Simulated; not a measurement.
# CuO2H2, a composed functional: a self-consistent calculation at fixed positions

Program: an electronic-structure code (development build), plane waves with its own PAW datasets. The cell is a known structure type with other elements put in, at an estimated volume. It was generated, and needn't be a real material.

## Input

Lengths are in Å, energies in eV and positions fractional. Keys for the starting density, mixing and convergence are left out.

```yaml
crystal:
  lattice:
    - [3.226023, 0.0, 0.0]
    - [-1.613011, 2.79382, 0.0]
    - [0.0, 0.0, 4.752163]
  atoms:
    - { symbol: Cu, position: [0.0, 0.0, 0.0] }
    - { symbol: O, position: [0.3333, 0.6667, 0.2153] }
    - { symbol: O, position: [0.6667, 0.3333, 0.7847] }
    - { symbol: H, position: [0.3333, 0.6667, 0.4537] }
    - { symbol: H, position: [0.6667, 0.3333, 0.5463] }
kpoints:
  mp_grid: { grid: [6, 6, 4], shift: [0.0, 0.0, 0.0] }
magnetization:
  spin_polarized: false
scf:
  occupations: { method: fermi_dirac }
  lower_state_search: "off"
hamiltonian:
  pseudopotentials: { kind: paw }
  xc: { exchange: { slater: 0.19, pbe: 0.81 }, correlation: pbe }
basis:
  ecutwfc: 420
```

## Result

- Free energy: -7762.2937 eV per cell, -1552.4587 eV per atom (its zero depends on the PAW datasets)
- Energy extrapolated to zero smearing: -7762.2409 eV per cell
- Valence electrons: 33
- k-points at the start of the run: 47
- Spin: not polarised

Electrons near each atom are the smooth valence density's integral over a sphere (radii in Å: Cu 1.40, O 0.95, H 0.66). The spheres may overlap, only waves up to 11 Å⁻¹ are summed, and the values aren't ionic charges.

| Atom | Electrons |
|---|---|
| Cu 1 | 18.48 |
| O 2 | 5.65 |
| O 3 | 5.65 |
| H 4 | 0.71 |
| H 5 | 0.71 |

Long-wave Fourier components of the smooth valence density, as its integral over the cell times exp(-iG·r), in electrons:

| h k l | d, Å | Re | Im |
|---|---|---|---|
| 0 0 1 | 4.752 | 17.7 | 0.00 |
| 0 1 0 | 2.794 | 9.34 | 0.00 |
| 1 0 0 | 2.794 | 9.34 | 0.00 |
| 1 -1 0 | 2.794 | 9.33 | 0.00 |
| 1 0 1 | 2.408 | 6.03 | 0.00 |
| 1 0 -1 | 2.408 | 19.0 | 0.00 |
| 0 1 1 | 2.408 | 19.0 | 0.00 |
| 0 1 -1 | 2.408 | 6.03 | 0.00 |
| 1 -1 1 | 2.408 | 19.0 | 0.00 |
| 1 -1 -1 | 2.408 | 6.03 | 0.00 |
| 0 0 2 | 2.376 | 6.70 | 0.00 |
| 1 0 2 | 1.810 | 11.0 | 0.00 |
| 1 0 -2 | 1.810 | 14.2 | 0.00 |
| 0 1 2 | 1.810 | 14.2 | 0.00 |

This state isn't known to be the ground state.
